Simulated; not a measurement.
# Ag2Na6I4, PBE: a self-consistent calculation at fixed positions

Program: an electronic-structure code (development build), plane waves with its own PAW datasets. The cell is a known structure type with other elements put in, then strained and with its atoms displaced. It was generated, and needn't be a real material.

## Input

Lengths are in Å, energies in eV and positions fractional. Keys for the starting density, mixing and convergence are left out.

```yaml
crystal:
  lattice:
    - [0.014656, -0.011763, 7.80808]
    - [7.216211, -0.001796, 0.01356]
    - [3.599007, 7.104431, -3.907991]
  atoms:
    - { symbol: Ag, position: [0.988526, 0.000232, 0.987152] }
    - { symbol: Ag, position: [0.484278, 0.00556, 0.996459] }
    - { symbol: Na, position: [0.26692, 0.488394, 0.004419] }
    - { symbol: Na, position: [0.757619, 0.494237, 0.995704] }
    - { symbol: I, position: [0.1074, 0.161927, 0.260609] }
    - { symbol: I, position: [0.887107, 0.857088, 0.73519] }
    - { symbol: I, position: [0.381935, 0.410956, 0.737339] }
    - { symbol: I, position: [0.643259, 0.605296, 0.255414] }
    - { symbol: Na, position: [0.469667, 0.771744, 0.479124] }
    - { symbol: Na, position: [0.043127, 0.20522, 0.554787] }
    - { symbol: Na, position: [0.539729, 0.223405, 0.558987] }
    - { symbol: Na, position: [0.974239, 0.776356, 0.46347] }
kpoints:
  mp_grid: { grid: [3, 3, 3], shift: [0.5, 0.0, 0.0] }
magnetization:
  spin_polarized: false
scf:
  occupations: { method: fermi_dirac }
  lower_state_search: "off"
hamiltonian:
  pseudopotentials: { kind: paw }
  xc: pbe
basis:
  ecutwfc: 420
```

## Result

- Free energy: -54155.4984 eV per cell, -4512.9582 eV per atom (its zero depends on the PAW datasets)
- Energy extrapolated to zero smearing: -54155.4234 eV per cell
- Valence electrons: 160
- k-points at the start of the run: 14
- Spin: not polarised

Electrons near each atom are the smooth valence density's integral over a sphere (radii in Å: Ag 1.40, Na 1.40, I 1.40). The spheres may overlap, only waves up to 11 Å⁻¹ are summed, and the values aren't ionic charges.

| Atom | Electrons |
|---|---|
| Ag 1 | 18.00 |
| Ag 2 | 18.02 |
| Na 3 | 8.18 |
| Na 4 | 8.23 |
| I 5 | 15.14 |
| I 6 | 15.18 |
| I 7 | 15.16 |
| I 8 | 15.14 |
| Na 9 | 8.22 |
| Na 10 | 8.26 |
| Na 11 | 8.22 |
| Na 12 | 8.24 |

Long-wave Fourier components of the smooth valence density, as its integral over the cell times exp(-iG·r), in electrons:

| h k l | d, Å | Re | Im |
|---|---|---|---|
| 0 0 1 | 7.099 | 15.7 | 4.55 |
| 1 0 -1 | 6.851 | -3.47 | 2.16 |
| 1 0 0 | 6.833 | 2.32 | 1.21 |
| 0 1 0 | 6.434 | 17.2 | -1.07 |
| 0 1 1 | 6.432 | 13.8 | 0.77 |
| 1 1 0 | 5.309 | 3.02 | -0.43 |
| 1 -1 -1 | 5.290 | -5.29 | -2.54 |
| 1 1 -1 | 4.257 | 48.6 | -6.07 |
| 1 1 1 | 4.247 | -50.8 | 4.87 |
| 1 -1 -2 | 4.245 | -48.8 | -1.62 |
| 1 -1 0 | 4.238 | 51.3 | -0.28 |
| 1 0 -2 | 4.053 | -2.38 | -6.49 |
| 1 0 1 | 4.042 | 1.03 | -1.62 |
| 0 1 -1 | 3.958 | 8.62 | -4.94 |

This state isn't known to be the ground state.
